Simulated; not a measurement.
# AuTiS2, PBE: a self-consistent calculation at fixed positions

Program: an electronic-structure code (development build), plane waves with its own PAW datasets. The cell is a known structure type with other elements put in, then strained and with its atoms displaced. It was generated, and needn't be a real material.

## Input

Lengths are in Å, energies in eV and positions fractional. Keys for the starting density, mixing and convergence are left out.

```yaml
crystal:
  lattice:
    - [1.757101, 3.05677, -0.005743]
    - [-1.761139, 3.059101, -0.016903]
    - [-1.736866, 0.993612, 7.223066]
  atoms:
    - { symbol: Au, position: [0.831337, 0.369068, 0.492947] }
    - { symbol: Ti, position: [0.372562, 0.296466, 0.995553] }
    - { symbol: S, position: [0.906384, 0.185316, 0.805921] }
    - { symbol: S, position: [0.689261, 0.564345, 0.146778] }
kpoints:
  mp_grid: { grid: [6, 6, 3], shift: [0.5, 0.5, 0.0] }
magnetization:
  spin_polarized: false
scf:
  occupations: { method: gaussian, width: 0.1567 }
  lower_state_search: "off"
hamiltonian:
  pseudopotentials: { kind: paw }
  xc: pbe
basis:
  ecutwfc: 420
```

## Result

- Free energy: -17455.9118 eV per cell, -4363.9780 eV per atom (its zero depends on the PAW datasets)
- Energy extrapolated to zero smearing: -17455.8920 eV per cell
- Valence electrons: 43
- k-points at the start of the run: 54
- Spin: not polarised

Electrons near each atom are the smooth valence density's integral over a sphere (radii in Å: Au 1.40, Ti 1.40, S 1.32). The spheres may overlap, only waves up to 11 Å⁻¹ are summed, and the values aren't ionic charges.

| Atom | Electrons |
|---|---|
| Au 1 | 17.80 |
| Ti 2 | 11.41 |
| S 3 | 5.61 |
| S 4 | 5.65 |

Long-wave Fourier components of the smooth valence density, as its integral over the cell times exp(-iG·r), in electrons:

| h k l | d, Å | Re | Im |
|---|---|---|---|
| 0 0 1 | 7.232 | -1.64 | 0.29 |
| 0 0 2 | 3.616 | 18.2 | 0.58 |
| 1 1 0 | 3.031 | 2.22 | -8.91 |
| 1 0 0 | 3.019 | 1.79 | 8.91 |
| 0 1 1 | 3.018 | 7.70 | 4.56 |
| 0 1 0 | 2.944 | -11.2 | -16.6 |
| 1 1 1 | 2.938 | -7.67 | 16.9 |
| 1 0 -1 | 2.933 | -11.6 | -15.5 |
| 1 1 -1 | 2.672 | -4.63 | 12.6 |
| 1 0 1 | 2.659 | -8.60 | -10.3 |
| 0 1 2 | 2.649 | -5.94 | -11.0 |
| 0 1 -1 | 2.507 | 2.07 | -1.20 |
| 1 0 -2 | 2.492 | -0.98 | 1.05 |
| 1 1 2 | 2.491 | -1.73 | -1.53 |

This state isn't known to be the ground state.
